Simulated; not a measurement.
# AgO2Fe, PBEsol +U: a self-consistent calculation at fixed positions

Program: an electronic-structure code (development build), plane waves with its own PAW datasets. The cell is strained, with displaced atoms. It was generated, and needn't be a real material.

## Input

Lengths are in Å, energies in eV and positions fractional. Keys for the starting density, mixing and convergence are left out.

```yaml
crystal:
  lattice:
    - [3.033968, 0.023498, 0.062872]
    - [-1.496634, 2.536393, -0.082463]
    - [-1.382006, 0.71749, 6.022787]
  atoms:
    - { symbol: Ag, position: [0.039098, 0.065453, 0.999246] }
    - { symbol: O, position: [0.126253, 0.859655, 0.322774] }
    - { symbol: O, position: [0.875637, 0.0711, 0.675152] }
    - { symbol: Fe, position: [0.587486, 0.550679, 0.501956] }
kpoints:
  mp_grid: { grid: [7, 7, 3], shift: [0.5, 0.5, 0.0] }
magnetization:
  spin_polarized: true
scf:
  occupations: { method: cold, width: 0.0118 }
hamiltonian:
  pseudopotentials: { kind: paw }
  xc: pbesol
  hubbard:
    projectors: all-electron-ortho-atomic
    sites: [{ species: Fe, l: d, u_eff: 1.45 }]
    double_counting: amf
basis:
  ecutwfc: 420
```

## Result

- Free energy: -13090.8105 eV per cell, -3272.7026 eV per atom (its zero depends on the PAW datasets)
- Energy extrapolated to zero smearing: -13090.8105 eV per cell
- Valence electrons: 47
- k-points at the start of the run: 74
- Spin: collinear
- Total spin moment of the cell: about -1.0 μB

Electrons near each atom are the smooth valence density's integral over a sphere (radii in Å: Ag 1.40, O 0.95, Fe 1.40). The spheres may overlap, only waves up to 11 Å⁻¹ are summed, and the values aren't ionic charges. The spin moments are the program's own, from other spheres that don't overlap.

| Atom | Electrons | Spin moment, μB |
|---|---|---|
| Ag 1 | 18.31 | 0.00 |
| O 2 | 5.65 | -0.03 |
| O 3 | 5.70 | -0.04 |
| Fe 4 | 16.34 | -0.80 |

Eigenvalues of the Hubbard occupation matrices (spin up; spin down):

- Fe 4 3d: 0.18 0.29 0.33 0.96 0.97; 0.33 0.36 0.97 0.98 0.99

Long-wave Fourier components of the smooth valence density, as its integral over the cell times exp(-iG·r), in electrons:

| h k l | d, Å | Re | Im |
|---|---|---|---|
| 0 0 1 | 6.064 | -2.48 | 0.21 |
| 0 0 2 | 3.032 | 18.8 | -0.22 |
| 1 0 0 | 2.604 | 7.61 | 2.71 |
| 1 -1 -1 | 2.540 | 7.13 | 2.49 |
| 0 1 0 | 2.536 | 6.30 | 0.18 |
| 1 -1 0 | 2.525 | 21.5 | -0.73 |
| 1 0 -1 | 2.511 | 21.6 | -7.91 |
| 0 1 1 | 2.427 | 20.4 | -7.01 |
| 1 0 1 | 2.289 | 10.9 | -7.44 |
| 0 1 -1 | 2.261 | 11.7 | -8.10 |
| 1 -1 -2 | 2.195 | 12.6 | 0.92 |
| 1 -1 1 | 2.166 | -5.55 | 5.06 |
| 1 0 -2 | 2.113 | -5.28 | 2.30 |
| 0 1 2 | 2.048 | -5.91 | -1.84 |

This state isn't known to be the ground state.
